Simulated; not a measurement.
# HgC4F6, PBE: a self-consistent calculation at fixed positions

Program: an electronic-structure code (development build), plane waves with its own PAW datasets. The cell is strained, with displaced atoms. It was generated, and needn't be a real material.

## Input

Lengths are in Å, energies in eV and positions fractional. Keys for the starting density, mixing and convergence are left out.

```yaml
crystal:
  lattice:
    - [4.88877, 0.009271, 0.066843]
    - [-1.658277, 5.493508, -0.032775]
    - [-2.016063, -2.358769, 5.585335]
  atoms:
    - { symbol: Hg, position: [0.056055, 0.994817, 0.012043] }
    - { symbol: C, position: [0.183992, 0.099001, 0.801041] }
    - { symbol: C, position: [0.804474, 0.864525, 0.206687] }
    - { symbol: F, position: [0.369272, 0.004345, 0.706067] }
    - { symbol: F, position: [0.633284, 0.983123, 0.270859] }
    - { symbol: C, position: [0.196998, 0.311791, 0.727276] }
    - { symbol: C, position: [0.798845, 0.688757, 0.265431] }
    - { symbol: F, position: [0.323632, 0.426966, 0.628279] }
    - { symbol: F, position: [0.660883, 0.593245, 0.386835] }
    - { symbol: F, position: [0.054111, 0.458835, 0.780274] }
    - { symbol: F, position: [0.991334, 0.546821, 0.229242] }
kpoints:
  mp_grid: { grid: [4, 4, 3], shift: [0.0, 0.5, 0.5] }
magnetization:
  spin_polarized: false
scf:
  occupations: { method: fermi_dirac }
  lower_state_search: "off"
hamiltonian:
  pseudopotentials: { kind: paw }
  xc: pbe
basis:
  ecutwfc: 420
```

## Result

- Free energy: -19655.9646 eV per cell, -1786.9059 eV per atom (its zero depends on the PAW datasets)
- Energy extrapolated to zero smearing: -19655.9646 eV per cell
- Valence electrons: 78
- k-points at the start of the run: 24
- Spin: not polarised

Electrons near each atom are the smooth valence density's integral over a sphere (radii in Å: Hg 1.40, C 1.06, F 0.96). The spheres may overlap, only waves up to 11 Å⁻¹ are summed, and the values aren't ionic charges.

| Atom | Electrons |
|---|---|
| Hg 1 | 19.01 |
| C 2 | 4.82 |
| C 3 | 5.38 |
| F 4 | 6.82 |
| F 5 | 6.89 |
| C 6 | 6.14 |
| C 7 | 5.61 |
| F 8 | 7.02 |
| F 9 | 6.88 |
| F 10 | 6.95 |
| F 11 | 6.76 |

Long-wave Fourier components of the smooth valence density, as its integral over the cell times exp(-iG·r), in electrons:

| h k l | d, Å | Re | Im |
|---|---|---|---|
| 0 0 1 | 5.608 | 8.34 | -1.21 |
| 0 1 0 | 5.065 | 8.53 | 2.58 |
| 0 1 -1 | 4.799 | 2.99 | 1.35 |
| 1 0 -1 | 4.375 | -5.84 | -4.11 |
| 1 0 0 | 4.266 | 16.2 | -7.09 |
| 1 -1 0 | 4.197 | 15.9 | -3.31 |
| 1 -1 -1 | 3.504 | 8.54 | -4.13 |
| 1 -1 1 | 3.232 | 4.49 | -5.84 |
| 0 1 1 | 3.192 | 32.1 | -1.52 |
| 1 1 -1 | 3.146 | 7.64 | -3.15 |
| 0 1 -2 | 2.996 | 14.3 | 2.90 |
| 1 0 -2 | 2.973 | 15.7 | -2.13 |
| 1 0 1 | 2.872 | 41.5 | -4.86 |
| 0 0 2 | 2.804 | -14.3 | -2.63 |

This state isn't known to be the ground state.
